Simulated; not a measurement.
# Ru4Al4, r2SCAN: a self-consistent calculation at fixed positions

Program: an electronic-structure code (development build), plane waves with its own PAW datasets. The cell is a slab in vacuum. It was generated, and needn't be a real material.

## Input

Lengths are in Å, energies in eV and positions fractional. Keys for the starting density, mixing and convergence are left out.

```yaml
crystal:
  lattice:
    - [2.993211, 0.0, 0.0]
    - [-0.03819, 3.014171, 0.0]
    - [0.0, 0.0, 22.935179]
  atoms:
    - { symbol: Ru, position: [0.516286, 0.505537, 0.103987] }
    - { symbol: Ru, position: [0.570867, 0.460234, 0.239026] }
    - { symbol: Ru, position: [0.562796, 0.502359, 0.3636] }
    - { symbol: Ru, position: [0.57016, 0.43381, 0.50796] }
    - { symbol: Al, position: [0.998562, 0.980355, 0.035577] }
    - { symbol: Al, position: [0.005037, 0.004622, 0.164931] }
    - { symbol: Al, position: [0.990285, 0.99085, 0.309686] }
    - { symbol: Al, position: [0.028025, 0.035809, 0.437897] }
kpoints:
  mp_grid: { grid: [6, 6, 1], shift: [0.5, 0.0, 0.0] }
magnetization:
  spin_polarized: false
scf:
  occupations: { method: fermi_dirac }
  lower_state_search: "off"
hamiltonian:
  pseudopotentials: { kind: paw }
  xc: r2scan
basis:
  ecutwfc: 500
```

## Result

- Free energy: -25725.4623 eV per cell, -3215.6828 eV per atom (its zero depends on the PAW datasets)
- Energy extrapolated to zero smearing: -25725.3351 eV per cell
- Valence electrons: 76
- k-points at the start of the run: 18
- Spin: not polarised

Electrons near each atom are the smooth valence density's integral over a sphere (radii in Å: Ru 1.40, Al 1.40). The spheres may overlap, only waves up to 11 Å⁻¹ are summed, and the values aren't ionic charges.

| Atom | Electrons |
|---|---|
| Ru 1 | 15.40 |
| Ru 2 | 15.22 |
| Ru 3 | 15.48 |
| Ru 4 | 14.92 |
| Al 5 | 2.05 |
| Al 6 | 2.57 |
| Al 7 | 2.89 |
| Al 8 | 2.39 |

Long-wave Fourier components of the smooth valence density, as its integral over the cell times exp(-iG·r), in electrons:

| h k l | d, Å | Re | Im |
|---|---|---|---|
| 0 0 1 | 22.935 | -12.0 | -43.6 |
| 0 0 2 | 11.468 | 2.92 | -3.09 |
| 0 0 3 | 7.645 | -10.1 | -7.72 |
| 0 0 4 | 5.734 | 1.87 | -9.73 |
| 0 0 5 | 4.587 | -15.2 | 3.33 |
| 0 0 6 | 3.822 | -1.68 | -9.73 |
| 0 0 7 | 3.276 | -24.9 | 23.7 |
| 0 1 0 | 3.014 | -35.7 | -5.92 |
| 1 0 0 | 2.993 | -34.0 | 13.0 |
| 0 1 1 | 2.989 | 4.79 | 24.9 |
| 0 1 -1 | 2.989 | 8.66 | -16.8 |
| 1 0 1 | 2.968 | 13.6 | 14.2 |
| 1 0 -1 | 2.968 | -1.29 | -24.9 |
| 0 1 2 | 2.915 | -0.98 | 0.35 |

This state isn't known to be the ground state.
